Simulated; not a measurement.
# Pr4Zn4P6, PBE: a self-consistent calculation at fixed positions

Program: an electronic-structure code (development build), plane waves with its own PAW datasets. The cell is a known structure type with other elements put in, at an estimated volume. It was generated, and needn't be a real material.

## Input

Lengths are in Å, energies in eV and positions fractional. Keys for the starting density, mixing and convergence are left out.

```yaml
crystal:
  lattice:
    - [0.0, 4.041064, 0.0]
    - [7.663344, -2.020532, 0.0]
    - [-0.911886, 2.020532, -9.075273]
  atoms:
    - { symbol: Pr, position: [0.26968, 0.87225, 0.33289] }
    - { symbol: Pr, position: [0.73032, 0.12775, 0.66711] }
    - { symbol: Pr, position: [0.39134, 0.73487, 0.95219] }
    - { symbol: Pr, position: [0.60866, 0.26513, 0.04781] }
    - { symbol: Zn, position: [0.04032, 0.76446, 0.68382] }
    - { symbol: Zn, position: [0.95968, 0.23554, 0.31618] }
    - { symbol: Zn, position: [0.40964, 0.47103, 0.65175] }
    - { symbol: Zn, position: [0.59036, 0.52897, 0.34825] }
    - { symbol: P, position: [0.0711, 0.0251, 0.8829] }
    - { symbol: P, position: [0.9289, 0.9749, 0.1171] }
    - { symbol: P, position: [0.151, 0.5058, 0.2038] }
    - { symbol: P, position: [0.849, 0.4942, 0.7962] }
    - { symbol: P, position: [0.3875, 0.2349, 0.4599] }
    - { symbol: P, position: [0.6125, 0.7651, 0.5401] }
kpoints:
  mp_grid: { grid: [5, 3, 2], shift: [0.0, 0.5, 0.0] }
magnetization:
  spin_polarized: false
scf:
  occupations: { method: fermi_dirac }
  lower_state_search: "off"
hamiltonian:
  pseudopotentials: { kind: paw }
  xc: pbe
basis:
  ecutwfc: 420
```

## Result

- Free energy: -45558.5501 eV per cell, -3254.1822 eV per atom (its zero depends on the PAW datasets)
- Energy extrapolated to zero smearing: -45557.6565 eV per cell
- Valence electrons: 130
- k-points at the start of the run: 16
- Spin: not polarised

Electrons near each atom are the smooth valence density's integral over a sphere (radii in Å: Pr 1.40, Zn 1.40, P 1.39). The spheres may overlap, only waves up to 11 Å⁻¹ are summed, and the values aren't ionic charges.

| Atom | Electrons |
|---|---|
| Pr 1 | 10.49 |
| Pr 2 | 10.49 |
| Pr 3 | 10.46 |
| Pr 4 | 10.46 |
| Zn 5 | 11.48 |
| Zn 6 | 11.48 |
| Zn 7 | 11.46 |
| Zn 8 | 11.46 |
| P 9 | 4.70 |
| P 10 | 4.70 |
| P 11 | 4.68 |
| P 12 | 4.68 |
| P 13 | 4.71 |
| P 14 | 4.71 |

Long-wave Fourier components of the smooth valence density, as its integral over the cell times exp(-iG·r), in electrons:

| h k l | d, Å | Re | Im |
|---|---|---|---|
| 0 0 1 | 9.075 | -11.3 | 0.00 |
| 0 1 0 | 7.625 | -5.87 | 0.00 |
| 0 1 -1 | 6.149 | 15.8 | 0.00 |
| 0 1 1 | 5.570 | -5.11 | 0.00 |
| 0 0 2 | 4.538 | -13.8 | 0.00 |
| 0 1 -2 | 4.083 | 8.28 | 0.00 |
| 1 0 0 | 3.839 | -7.18 | 0.00 |
| 1 -1 1 | 3.839 | -7.18 | 0.00 |
| 0 2 0 | 3.812 | -10.8 | 0.00 |
| 1 0 1 | 3.799 | -0.87 | 0.00 |
| 1 -1 0 | 3.799 | -0.86 | 0.00 |
| 0 1 2 | 3.739 | 0.82 | 0.00 |
| 0 2 -1 | 3.647 | -11.1 | 0.00 |
| 0 2 1 | 3.396 | -1.46 | 0.00 |

This state isn't known to be the ground state.
